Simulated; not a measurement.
# Br6Rb2Pd, PBE: a self-consistent calculation at fixed positions

Program: an electronic-structure code (development build), plane waves with its own PAW datasets. The cell is a known structure type with other elements put in, then strained and with its atoms displaced. It was generated, and needn't be a real material.

## Input

Lengths are in Å, energies in eV and positions fractional. Keys for the starting density, mixing and convergence are left out.

```yaml
crystal:
  lattice:
    - [-4.032844, 4.142122, 4.428718]
    - [4.10247, -4.046251, 4.404256]
    - [4.087407, 4.100814, -4.33936]
  atoms:
    - { symbol: Br, position: [0.227836, 0.218191, 0.415264] }
    - { symbol: Br, position: [0.200632, 0.805618, 0.009093] }
    - { symbol: Br, position: [0.790285, 0.812399, 0.591537] }
    - { symbol: Br, position: [0.779778, 0.204202, 0.990984] }
    - { symbol: Rb, position: [0.230761, 0.724971, 0.482404] }
    - { symbol: Rb, position: [0.754328, 0.276438, 0.527109] }
    - { symbol: Br, position: [0.331938, 0.331464, 0.001878] }
    - { symbol: Br, position: [0.661618, 0.654486, 0.018588] }
    - { symbol: Pd, position: [0.99436, 0.999104, 0.001004] }
kpoints:
  mp_grid: { grid: [3, 3, 3], shift: [0.5, 0.0, 0.5] }
magnetization:
  spin_polarized: false
scf:
  occupations: { method: fermi_dirac }
  lower_state_search: "off"
hamiltonian:
  pseudopotentials: { kind: paw }
  xc: pbe
basis:
  ecutwfc: 420
```

## Result

- Free energy: -30214.6722 eV per cell, -3357.1858 eV per atom (its zero depends on the PAW datasets)
- Energy extrapolated to zero smearing: -30214.6489 eV per cell
- Valence electrons: 78
- k-points at the start of the run: 14
- Spin: not polarised

Electrons near each atom are the smooth valence density's integral over a sphere (radii in Å: Br 1.40, Rb 1.40, Pd 1.40). The spheres may overlap, only waves up to 11 Å⁻¹ are summed, and the values aren't ionic charges.

| Atom | Electrons |
|---|---|
| Br 1 | 6.10 |
| Br 2 | 6.18 |
| Br 3 | 6.12 |
| Br 4 | 6.11 |
| Rb 5 | 7.44 |
| Rb 6 | 7.44 |
| Br 7 | 5.87 |
| Br 8 | 5.88 |
| Pd 9 | 17.42 |

Long-wave Fourier components of the smooth valence density, as its integral over the cell times exp(-iG·r), in electrons:

| h k l | d, Å | Re | Im |
|---|---|---|---|
| 1 0 0 | 6.091 | 16.2 | 0.55 |
| 0 1 0 | 6.052 | 14.5 | -0.61 |
| 0 1 -1 | 5.961 | 15.6 | -0.81 |
| 1 0 -1 | 5.958 | 17.9 | 0.29 |
| 0 0 1 | 5.847 | 14.7 | -0.19 |
| 1 -1 0 | 5.771 | 14.6 | -0.93 |
| 1 1 -1 | 4.415 | 17.2 | -1.62 |
| 1 -1 1 | 4.120 | 18.2 | -1.02 |
| 1 -1 -1 | 4.094 | 19.3 | 0.67 |
| 1 1 0 | 3.569 | 20.2 | 1.95 |
| 2 0 -1 | 3.514 | 20.5 | 0.46 |
| 0 2 -1 | 3.500 | 20.7 | -0.86 |
| 1 1 -2 | 3.480 | 21.2 | 2.04 |
| 1 0 1 | 3.445 | 3.83 | 0.98 |

This state isn't known to be the ground state.
